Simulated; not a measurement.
# NaIrF6, a composed functional: a self-consistent calculation at fixed positions

Program: an electronic-structure code (development build), plane waves with its own PAW datasets. The cell is a known structure type with other elements put in, then strained and with its atoms displaced. It was generated, and needn't be a real material.

## Input

Lengths are in Å, energies in eV and positions fractional. Keys for the starting density, mixing and convergence are left out.

```yaml
crystal:
  lattice:
    - [2.603589, 4.616202, -0.002618]
    - [-2.721509, 4.684284, -0.006545]
    - [-2.678678, 1.579371, 4.549546]
  atoms:
    - { symbol: Na, position: [0.510033, 0.015513, 0.482698] }
    - { symbol: Ir, position: [0.002276, 0.980858, 0.999715] }
    - { symbol: F, position: [0.260126, 0.090854, 0.779243] }
    - { symbol: F, position: [0.634513, 0.446799, 0.76372] }
    - { symbol: F, position: [0.866566, 0.892251, 0.741952] }
    - { symbol: F, position: [0.743162, 0.889616, 0.229629] }
    - { symbol: F, position: [0.324345, 0.540262, 0.253596] }
    - { symbol: F, position: [0.164843, 0.088694, 0.25691] }
kpoints:
  mp_grid: { grid: [4, 5, 4], shift: [0.5, 0.5, 0.0] }
magnetization:
  spin_polarized: false
scf:
  occupations: { method: fermi_dirac }
  lower_state_search: "off"
hamiltonian:
  pseudopotentials: { kind: paw }
  xc: { exchange: r2scan, correlation: pbe }
basis:
  ecutwfc: 500
```

## Result

- Free energy: -18291.5282 eV per cell, -2286.4410 eV per atom (its zero depends on the PAW datasets)
- Energy extrapolated to zero smearing: -18291.3718 eV per cell
- Valence electrons: 68
- k-points at the start of the run: 40
- Spin: not polarised

Electrons near each atom are the smooth valence density's integral over a sphere (radii in Å: Na 1.40, Ir 1.40, F 0.96). The spheres may overlap, only waves up to 11 Å⁻¹ are summed, and the values aren't ionic charges.

| Atom | Electrons |
|---|---|
| Na 1 | 9.04 |
| Ir 2 | 16.44 |
| F 3 | 6.71 |
| F 4 | 6.71 |
| F 5 | 6.73 |
| F 6 | 6.74 |
| F 7 | 6.81 |
| F 8 | 6.69 |

Long-wave Fourier components of the smooth valence density, as its integral over the cell times exp(-iG·r), in electrons:

| h k l | d, Å | Re | Im |
|---|---|---|---|
| 0 0 1 | 4.553 | 6.93 | -0.89 |
| 0 1 1 | 4.417 | 9.26 | 1.12 |
| 1 1 0 | 4.404 | 6.82 | 3.70 |
| 1 0 0 | 4.334 | 4.71 | -1.34 |
| 0 1 0 | 3.860 | 26.9 | 1.38 |
| 1 1 1 | 3.840 | 22.4 | 2.43 |
| 1 0 -1 | 3.798 | 25.5 | -0.77 |
| 1 1 -1 | 2.755 | 10.3 | -3.36 |
| 0 1 2 | 2.754 | 11.2 | 0.61 |
| 1 0 1 | 2.736 | 8.03 | -0.04 |
| 1 2 1 | 2.709 | 3.43 | 0.27 |
| 1 -1 -1 | 2.662 | 0.47 | -3.11 |
| 2 1 0 | 2.649 | -0.05 | 0.42 |
| 0 1 -1 | 2.361 | -0.70 | 1.72 |

This state isn't known to be the ground state.
